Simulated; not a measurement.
# C3SNSeH9, PBE: a self-consistent calculation at fixed positions

Program: an electronic-structure code (development build), plane waves with its own PAW datasets. The system is an isolated atom, molecule or cluster in a periodic box.

## Input

Lengths are in Å, energies in eV and positions fractional. Keys for the starting density, mixing and convergence are left out.

```yaml
crystal:
  lattice:
    - [14.375057, 0.0, 0.0]
    - [0.0, 13.445418, 0.0]
    - [0.0, 0.0, 13.393106]
  atoms:
    - { symbol: C, position: [0.599759113, 0.586177475, 0.594280681] }
    - { symbol: S, position: [0.519575539, 0.491291691, 0.636609556] }
    - { symbol: "N", position: [0.42208003, 0.53407622, 0.569094275] }
    - { symbol: C, position: [0.399737606, 0.46275517, 0.493196304] }
    - { symbol: Se, position: [0.4801683, 0.486183774, 0.371899359] }
    - { symbol: C, position: [0.58238892, 0.401990336, 0.412470801] }
    - { symbol: H, position: [0.599900856, 0.647321879, 0.64594436] }
    - { symbol: H, position: [0.670129679, 0.558821249, 0.595301079] }
    - { symbol: H, position: [0.58304741, 0.610492697, 0.522621276] }
    - { symbol: H, position: [0.437390311, 0.600685838, 0.543705159] }
    - { symbol: H, position: [0.329870321, 0.470978789, 0.470433414] }
    - { symbol: H, position: [0.411243856, 0.386746334, 0.515203012] }
    - { symbol: H, position: [0.643445802, 0.444271831, 0.439967541] }
    - { symbol: H, position: [0.561431757, 0.352678121, 0.476409493] }
    - { symbol: H, position: [0.604341039, 0.354569542, 0.35405564] }
kpoints:
  mp_grid: { grid: [1, 1, 1], shift: [0.0, 0.0, 0.0] }
magnetization:
  spin_polarized: false
scf:
  occupations: { method: fermi_dirac }
  lower_state_search: "off"
hamiltonian:
  pseudopotentials: { kind: paw }
  xc: pbe
basis:
  ecutwfc: 420
```

## Result

- Free energy: -7650.7987 eV per cell, -510.0532 eV per atom (its zero depends on the PAW datasets)
- Energy extrapolated to zero smearing: -7650.7987 eV per cell
- Valence electrons: 48
- k-points at the start of the run: 1
- Spin: not polarised

Electrons near each atom are the smooth valence density's integral over a sphere (radii in Å: C 1.06, S 1.32, N 1.02, Se 1.40, H 0.66). The spheres may overlap, only waves up to 11 Å⁻¹ are summed, and the values aren't ionic charges.

| Atom | Electrons |
|---|---|
| C 1 | 4.61 |
| S 2 | 5.73 |
| N 3 | 5.43 |
| C 4 | 4.60 |
| Se 5 | 15.27 |
| C 6 | 4.44 |
| H 7 | 0.90 |
| H 8 | 0.89 |
| H 9 | 0.93 |
| H 10 | 1.03 |
| H 11 | 0.93 |
| H 12 | 0.89 |
| H 13 | 0.85 |
| H 14 | 0.83 |
| H 15 | 0.92 |

Long-wave Fourier components of the smooth valence density, as its integral over the cell times exp(-iG·r), in electrons:

| h k l | d, Å | Re | Im |
|---|---|---|---|
| 1 0 0 | 14.375 | -42.0 | 0.20 |
| 0 1 0 | 13.445 | -43.3 | -2.17 |
| 0 0 1 | 13.393 | -37.0 | -4.53 |
| 1 1 0 | 9.820 | 37.5 | 3.04 |
| 1 -1 0 | 9.820 | 38.6 | -1.10 |
| 1 0 1 | 9.799 | 30.6 | 5.37 |
| 1 0 -1 | 9.799 | 33.4 | -4.44 |
| 0 1 1 | 9.489 | 28.0 | 6.24 |
| 0 1 -1 | 9.489 | 38.5 | -2.75 |
| 1 1 1 | 7.919 | -22.7 | -9.51 |
| 1 1 -1 | 7.919 | -34.2 | 3.64 |
| 1 -1 1 | 7.919 | -32.2 | -2.80 |
| 1 -1 -1 | 7.919 | -26.4 | 3.40 |
| 2 0 0 | 7.188 | 27.7 | 0.55 |

This state isn't known to be the ground state.
